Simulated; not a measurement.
# Mn3Ge3Yb3, a composed functional: a self-consistent calculation at fixed positions

Program: an electronic-structure code (development build), plane waves with its own PAW datasets. The cell matches entry 1531474 of the Crystallography Open Database, at 0.987 times its volume per atom.

## Input

Lengths are in Å, energies in eV and positions fractional. Keys for the starting density, mixing and convergence are left out.

```yaml
crystal:
  lattice:
    - [6.88012476, 0.0, 0.0]
    - [-3.44006238, 5.95836727, 0.0]
    - [0.0, 0.0, 4.1559538]
  atoms:
    - { symbol: Mn, position: [0.2347, 0.0, 0.5] }
    - { symbol: Mn, position: [0.7653, 0.7653, 0.5] }
    - { symbol: Mn, position: [0.0, 0.2347, 0.5] }
    - { symbol: Ge, position: [0.3333, 0.6667, 0.5] }
    - { symbol: Ge, position: [0.6667, 0.3333, 0.5] }
    - { symbol: Yb, position: [0.57873, 0.0, 0.0] }
    - { symbol: Yb, position: [0.42127, 0.42127, 0.0] }
    - { symbol: Yb, position: [0.0, 0.57873, 0.0] }
    - { symbol: Ge, position: [0.0, 0.0, 0.0] }
kpoints:
  mp_grid: { grid: [3, 3, 4], shift: [0.0, 0.0, 0.5] }
magnetization:
  spin_polarized: false
scf:
  occupations: { method: cold, width: 0.1182 }
  lower_state_search: "off"
hamiltonian:
  pseudopotentials: { kind: paw }
  xc: { exchange: { rpbe: 0.65, rpw86: 0.35 }, correlation: pbe }
basis:
  ecutwfc: 420
```

## Result

- Free energy: -66141.8590 eV per cell, -7349.0954 eV per atom (its zero depends on the PAW datasets)
- Energy extrapolated to zero smearing: -66141.9342 eV per cell
- Valence electrons: 159
- k-points at the start of the run: 8
- Spin: not polarised

Electrons near each atom are the smooth valence density's integral over a sphere (radii in Å: Mn 1.40, Ge 1.40, Yb 1.40). The spheres may overlap, only waves up to 11 Å⁻¹ are summed, and the values aren't ionic charges.

| Atom | Electrons |
|---|---|
| Mn 1 | 14.38 |
| Mn 2 | 14.37 |
| Mn 3 | 14.38 |
| Ge 4 | 13.08 |
| Ge 5 | 13.08 |
| Yb 6 | 22.09 |
| Yb 7 | 22.09 |
| Yb 8 | 22.09 |
| Ge 9 | 13.08 |

Long-wave Fourier components of the smooth valence density, as its integral over the cell times exp(-iG·r), in electrons:

| h k l | d, Å | Re | Im |
|---|---|---|---|
| 0 1 0 | 5.958 | -0.15 | 0.00 |
| 1 0 0 | 5.958 | -0.15 | 0.00 |
| 1 -1 0 | 5.958 | -0.16 | 0.00 |
| 0 0 1 | 4.156 | 9.56 | 0.00 |
| 1 1 0 | 3.440 | 0.98 | 11.4 |
| 1 -2 0 | 3.440 | 0.98 | 11.4 |
| 2 -1 0 | 3.440 | 0.98 | -11.4 |
| 0 1 1 | 3.409 | -5.96 | 0.00 |
| 0 1 -1 | 3.409 | -5.96 | 0.00 |
| 1 0 1 | 3.409 | -5.96 | 0.00 |
| 1 0 -1 | 3.409 | -5.96 | 0.00 |
| 1 -1 1 | 3.409 | -5.95 | 0.00 |
| 1 -1 -1 | 3.409 | -5.95 | 0.00 |
| 0 2 0 | 2.979 | 24.3 | 0.00 |

This state isn't known to be the ground state.
